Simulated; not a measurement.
# K4Cu4O8, PBE +U: a self-consistent calculation at fixed positions

Program: an electronic-structure code (development build), plane waves with its own PAW datasets. The cell matches entry 1527505 of the Crystallography Open Database, at 0.964 times its volume per atom.

## Input

Lengths are in Å, energies in eV and positions fractional. Keys for the starting density, mixing and convergence are left out.

```yaml
crystal:
  lattice:
    - [4.31667872, 0.0, 0.0]
    - [2.15833936, -5.80331521, -5.35386697]
    - [2.15833936, 5.80331521, -5.35386697]
  atoms:
    - { symbol: K, position: [0.125, 0.575, 0.175] }
    - { symbol: K, position: [0.625, 0.075, 0.675] }
    - { symbol: K, position: [0.375, 0.925, 0.325] }
    - { symbol: K, position: [0.875, 0.425, 0.825] }
    - { symbol: Cu, position: [0.125, 0.875, 0.875] }
    - { symbol: Cu, position: [0.625, 0.375, 0.375] }
    - { symbol: Cu, position: [0.375, 0.625, 0.625] }
    - { symbol: Cu, position: [0.875, 0.125, 0.125] }
    - { symbol: O, position: [0.0, 0.894, 0.106] }
    - { symbol: O, position: [0.5, 0.394, 0.606] }
    - { symbol: O, position: [0.25, 0.856, 0.644] }
    - { symbol: O, position: [0.75, 0.356, 0.144] }
    - { symbol: O, position: [0.0, 0.106, 0.894] }
    - { symbol: O, position: [0.5, 0.606, 0.394] }
    - { symbol: O, position: [0.25, 0.644, 0.856] }
    - { symbol: O, position: [0.75, 0.144, 0.356] }
kpoints:
  mp_grid: { grid: [5, 3, 3], shift: [0.5, 0.0, 0.0] }
magnetization:
  spin_polarized: true
scf:
  occupations: { method: fermi_dirac }
hamiltonian:
  pseudopotentials: { kind: paw }
  xc: pbe
  hubbard:
    projectors: all-electron-ortho-atomic
    sites: [{ species: Cu, l: d, u: 1.82, j: 0.53 }]
basis:
  ecutwfc: 420
```

## Result

- Free energy: -37185.9482 eV per cell, -2324.1218 eV per atom (its zero depends on the PAW datasets)
- Energy extrapolated to zero smearing: -37185.9437 eV per cell
- Valence electrons: 160
- k-points at the start of the run: 16
- Spin: collinear, with every site's spin moment under 0.01 μB

Electrons near each atom are the smooth valence density's integral over a sphere (radii in Å: K 1.40, Cu 1.40, O 0.95). The spheres may overlap, only waves up to 11 Å⁻¹ are summed, and the values aren't ionic charges.

| Atom | Electrons |
|---|---|
| K 1 | 7.89 |
| K 2 | 7.89 |
| K 3 | 7.89 |
| K 4 | 7.89 |
| Cu 5 | 20.02 |
| Cu 6 | 20.02 |
| Cu 7 | 20.02 |
| Cu 8 | 20.02 |
| O 9 | 5.64 |
| O 10 | 5.64 |
| O 11 | 5.64 |
| O 12 | 5.64 |
| O 13 | 5.64 |
| O 14 | 5.64 |
| O 15 | 5.64 |
| O 16 | 5.64 |

Long-wave Fourier components of the smooth valence density, as its integral over the cell times exp(-iG·r), in electrons:

| h k l | d, Å | Re | Im |
|---|---|---|---|
| 0 1 -1 | 5.803 | 56.2 | 0.00 |
| 1 0 1 | 4.046 | 88.9 | 0.00 |
| 1 1 0 | 4.046 | 88.9 | 0.00 |
| 0 0 2 | 3.935 | -14.6 | 0.00 |
| 0 2 0 | 3.935 | 14.6 | 0.00 |
| 1 0 -1 | 3.228 | 20.6 | 0.00 |
| 1 1 2 | 3.228 | 20.6 | 0.00 |
| 1 2 1 | 3.228 | -20.6 | 0.00 |
| 1 -1 0 | 3.228 | -20.6 | 0.00 |
| 0 2 -2 | 2.902 | 31.1 | 0.00 |
| 1 2 -1 | 2.881 | 57.7 | 0.00 |
| 1 -1 2 | 2.881 | 57.7 | 0.00 |
| 0 2 2 | 2.677 | -39.3 | 0.00 |
| 0 1 -3 | 2.551 | 16.4 | 0.00 |

This state isn't known to be the ground state.
